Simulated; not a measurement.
# Cs2Gd2Cd2Se6, a composed functional: a self-consistent calculation at fixed positions

Program: an electronic-structure code (development build), plane waves with its own PAW datasets. The cell is a slab in vacuum. It was generated, and needn't be a real material.

## Input

Lengths are in Å, energies in eV and positions fractional. Keys for the starting density, mixing and convergence are left out.

```yaml
crystal:
  lattice:
    - [10.056816, 0.0, 0.0]
    - [-0.103065, -11.217228, 0.0]
    - [0.0, 0.0, 11.360679]
  atoms:
    - { symbol: Cs, position: [0.647444, 0.249437, 0.155759] }
    - { symbol: Cs, position: [0.48409, 0.755347, 0.030757] }
    - { symbol: Gd, position: [0.083626, 0.987801, 0.094454] }
    - { symbol: Gd, position: [0.084604, 0.517811, 0.073575] }
    - { symbol: Cd, position: [0.252224, 0.253775, 0.185493] }
    - { symbol: Cd, position: [0.159451, 0.759005, 0.269768] }
    - { symbol: Se, position: [0.341738, 0.04861, 0.130426] }
    - { symbol: Se, position: [0.788599, 0.555362, 0.047418] }
    - { symbol: Se, position: [0.786882, 0.957585, 0.050934] }
    - { symbol: Se, position: [0.373032, 0.434501, 0.124784] }
    - { symbol: Se, position: [0.012345, 0.265134, 0.134653] }
    - { symbol: Se, position: [0.140355, 0.758255, 0.038126] }
kpoints:
  mp_grid: { grid: [2, 2, 1], shift: [0.0, 0.0, 0.0] }
magnetization:
  spin_polarized: false
scf:
  occupations: { method: methfessel_paxton, width: 0.0993 }
  lower_state_search: "off"
hamiltonian:
  pseudopotentials: { kind: paw }
  xc: { exchange: { rpbe: 0.83, slater: 0.17 }, correlation: pbe }
basis:
  ecutwfc: 420
```

## Result

- Free energy: -79034.8973 eV per cell, -6586.2414 eV per atom (its zero depends on the PAW datasets)
- Energy extrapolated to zero smearing: -79034.8956 eV per cell
- Valence electrons: 190
- k-points at the start of the run: 4
- Spin: not polarised

Electrons near each atom are the smooth valence density's integral over a sphere (radii in Å: Cs 1.40, Gd 1.40, Cd 1.40, Se 1.40). The spheres may overlap, only waves up to 11 Å⁻¹ are summed, and the values aren't ionic charges.

| Atom | Electrons |
|---|---|
| Cs 1 | 6.69 |
| Cs 2 | 6.69 |
| Gd 3 | 15.80 |
| Gd 4 | 15.73 |
| Cd 5 | 18.89 |
| Cd 6 | 18.65 |
| Se 7 | 15.01 |
| Se 8 | 14.75 |
| Se 9 | 14.76 |
| Se 10 | 14.97 |
| Se 11 | 14.99 |
| Se 12 | 15.09 |

Long-wave Fourier components of the smooth valence density, as its integral over the cell times exp(-iG·r), in electrons:

| h k l | d, Å | Re | Im |
|---|---|---|---|
| 0 0 1 | 11.361 | 124 | -110 |
| 0 1 0 | 11.217 | 1.28 | 1.77 |
| 1 0 0 | 10.056 | 39.7 | -53.5 |
| 0 1 1 | 7.982 | -15.3 | -0.75 |
| 0 1 -1 | 7.982 | 13.4 | 4.86 |
| 1 0 1 | 7.530 | -21.7 | -37.7 |
| 1 0 -1 | 7.530 | 73.4 | 3.76 |
| 1 -1 0 | 7.522 | 2.78 | -16.2 |
| 1 1 0 | 7.454 | -0.24 | 10.8 |
| 1 -1 1 | 6.272 | -4.87 | -8.24 |
| 1 -1 -1 | 6.272 | 19.7 | 1.47 |
| 1 1 1 | 6.232 | -0.84 | 2.65 |
| 1 1 -1 | 6.232 | -14.6 | 1.74 |
| 0 0 2 | 5.680 | 22.3 | -109 |

This state isn't known to be the ground state.
